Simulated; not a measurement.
# P2Li2S8Zn2, PBE: a self-consistent calculation at fixed positions

Program: an electronic-structure code (development build), plane waves with its own PAW datasets. The cell is strained, with displaced atoms. It was generated, and needn't be a real material.

## Input

Lengths are in Å, energies in eV and positions fractional. Keys for the starting density, mixing and convergence are left out.

```yaml
crystal:
  lattice:
    - [-3.102251, 8.738705, 4.432651]
    - [5.924559, -0.076371, -0.03272]
    - [2.949509, 2.794475, -4.302278]
  atoms:
    - { symbol: P, position: [0.38781, 0.259262, 0.86046] }
    - { symbol: P, position: [0.882823, 0.229349, 0.400869] }
    - { symbol: Li, position: [0.255065, 0.518768, 0.238776] }
    - { symbol: Li, position: [0.735294, 0.506414, 0.73483] }
    - { symbol: S, position: [0.196498, 0.922435, 0.946041] }
    - { symbol: S, position: [0.699518, 0.925983, 0.443922] }
    - { symbol: S, position: [0.035159, 0.136344, 0.3165] }
    - { symbol: S, position: [0.546577, 0.158599, 0.787808] }
    - { symbol: S, position: [0.429264, 0.366045, 0.174587] }
    - { symbol: S, position: [0.938062, 0.371692, 0.663836] }
    - { symbol: S, position: [0.325995, 0.600107, 0.576015] }
    - { symbol: S, position: [0.831942, 0.589663, 0.077085] }
    - { symbol: Zn, position: [0.98778, 0.976281, 0.012805] }
    - { symbol: Zn, position: [0.509382, 0.046003, 0.470772] }
kpoints:
  mp_grid: { grid: [2, 4, 4], shift: [0.5, 0.5, 0.0] }
magnetization:
  spin_polarized: false
scf:
  occupations: { method: fermi_dirac }
  lower_state_search: "off"
hamiltonian:
  pseudopotentials: { kind: paw }
  xc: pbe
basis:
  ecutwfc: 420
```

## Result

- Free energy: -15783.5668 eV per cell, -1127.3976 eV per atom (its zero depends on the PAW datasets)
- Energy extrapolated to zero smearing: -15783.5668 eV per cell
- Valence electrons: 88
- k-points at the start of the run: 16
- Spin: not polarised

Electrons near each atom are the smooth valence density's integral over a sphere (radii in Å: P 1.39, Li 1.40, S 1.32, Zn 1.40). The spheres may overlap, only waves up to 11 Å⁻¹ are summed, and the values aren't ionic charges.

| Atom | Electrons |
|---|---|
| P 1 | 5.06 |
| P 2 | 5.36 |
| Li 3 | 2.96 |
| Li 4 | 3.00 |
| S 5 | 5.36 |
| S 6 | 5.47 |
| S 7 | 5.53 |
| S 8 | 5.53 |
| S 9 | 5.39 |
| S 10 | 5.40 |
| S 11 | 5.36 |
| S 12 | 5.40 |
| Zn 13 | 11.47 |
| Zn 14 | 11.54 |

Long-wave Fourier components of the smooth valence density, as the integral over the cell of the density times exp(-iG·r), in electrons:

| h k l | d, Å | Re | Im |
|---|---|---|---|
| 1 0 0 | 9.691 | 0.09 | 1.67 |
| 0 0 1 | 5.104 | -1.50 | -2.10 |
| 1 -1 0 | 5.059 | 0.53 | -2.96 |
| 0 1 1 | 4.990 | 0.12 | 2.20 |
| 1 -1 -1 | 4.909 | 15.6 | -11.0 |
| 0 1 0 | 4.859 | 15.2 | -11.7 |
| 2 0 0 | 4.845 | 18.0 | 10.5 |
| 1 0 1 | 4.744 | 15.9 | -9.24 |
| 1 0 -1 | 4.317 | 16.5 | -0.89 |
| 2 -1 0 | 4.185 | 17.0 | 1.90 |
| 1 1 1 | 4.078 | 17.2 | -1.92 |
| 2 -1 -1 | 3.949 | 0.46 | -0.21 |
| 1 1 0 | 3.866 | 1.72 | 6.01 |
| 2 0 1 | 3.733 | 0.51 | 0.09 |

This state isn't known to be the ground state.
